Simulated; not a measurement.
# Rb2KF6W, PBE: a self-consistent calculation at fixed positions

Program: an electronic-structure code (development build), plane waves with its own PAW datasets. The cell is a known structure type with other elements put in, at an estimated volume. It was generated, and needn't be a real material.

## Input

Lengths are in Å, energies in eV and positions fractional. Keys for the starting density, mixing and convergence are left out.

```yaml
crystal:
  lattice:
    - [0.0, 4.496105, 4.496105]
    - [4.496105, 0.0, 4.496105]
    - [4.496105, 4.496105, 0.0]
  atoms:
    - { symbol: Rb, position: [0.25, 0.25, 0.25] }
    - { symbol: Rb, position: [0.75, 0.75, 0.75] }
    - { symbol: K, position: [0.5, 0.5, 0.5] }
    - { symbol: F, position: [0.78, 0.22, 0.22] }
    - { symbol: F, position: [0.22, 0.78, 0.22] }
    - { symbol: F, position: [0.22, 0.78, 0.78] }
    - { symbol: F, position: [0.78, 0.22, 0.78] }
    - { symbol: F, position: [0.22, 0.22, 0.78] }
    - { symbol: F, position: [0.78, 0.78, 0.22] }
    - { symbol: W, position: [0.0, 0.0, 0.0] }
kpoints:
  mp_grid: { grid: [4, 4, 4], shift: [0.0, 0.0, 0.0] }
magnetization:
  spin_polarized: false
scf:
  occupations: { method: methfessel_paxton, width: 0.0436 }
  lower_state_search: "off"
hamiltonian:
  pseudopotentials: { kind: paw }
  xc: pbe
basis:
  ecutwfc: 420
```

## Result

- Free energy: -23313.7338 eV per cell, -2331.3734 eV per atom (its zero depends on the PAW datasets)
- Energy extrapolated to zero smearing: -23313.7325 eV per cell
- Valence electrons: 83
- k-points at the start of the run: 8
- Spin: not polarised

Electrons near each atom are the smooth valence density's integral over a sphere (radii in Å: Rb 1.40, K 1.40, F 0.96, W 1.40). The spheres may overlap, only waves up to 11 Å⁻¹ are summed, and the values aren't ionic charges.

| Atom | Electrons |
|---|---|
| Rb 1 | 7.45 |
| Rb 2 | 7.45 |
| K 3 | 7.94 |
| F 4 | 6.75 |
| F 5 | 6.75 |
| F 6 | 6.75 |
| F 7 | 6.75 |
| F 8 | 6.75 |
| F 9 | 6.75 |
| W 10 | 13.17 |

Long-wave Fourier components of the smooth valence density, as its integral over the cell times exp(-iG·r), in electrons:

| h k l | d, Å | Re | Im |
|---|---|---|---|
| 0 0 1 | 5.192 | 11.1 | 0.00 |
| 0 1 0 | 5.192 | 11.1 | 0.00 |
| 1 0 0 | 5.192 | 11.1 | 0.00 |
| 1 1 1 | 5.192 | 11.1 | 0.00 |
| 0 1 1 | 4.496 | 18.3 | 0.00 |
| 1 0 1 | 4.496 | 18.3 | 0.00 |
| 1 1 0 | 4.496 | 18.3 | 0.00 |
| 0 1 -1 | 3.179 | 12.3 | 0.00 |
| 1 0 -1 | 3.179 | 12.3 | 0.00 |
| 1 1 2 | 3.179 | 12.3 | 0.00 |
| 1 2 1 | 3.179 | 12.3 | 0.00 |
| 1 -1 0 | 3.179 | 12.3 | 0.00 |
| 2 1 1 | 3.179 | 12.3 | 0.00 |
| 0 1 2 | 2.711 | 0.26 | 0.00 |

This state isn't known to be the ground state.
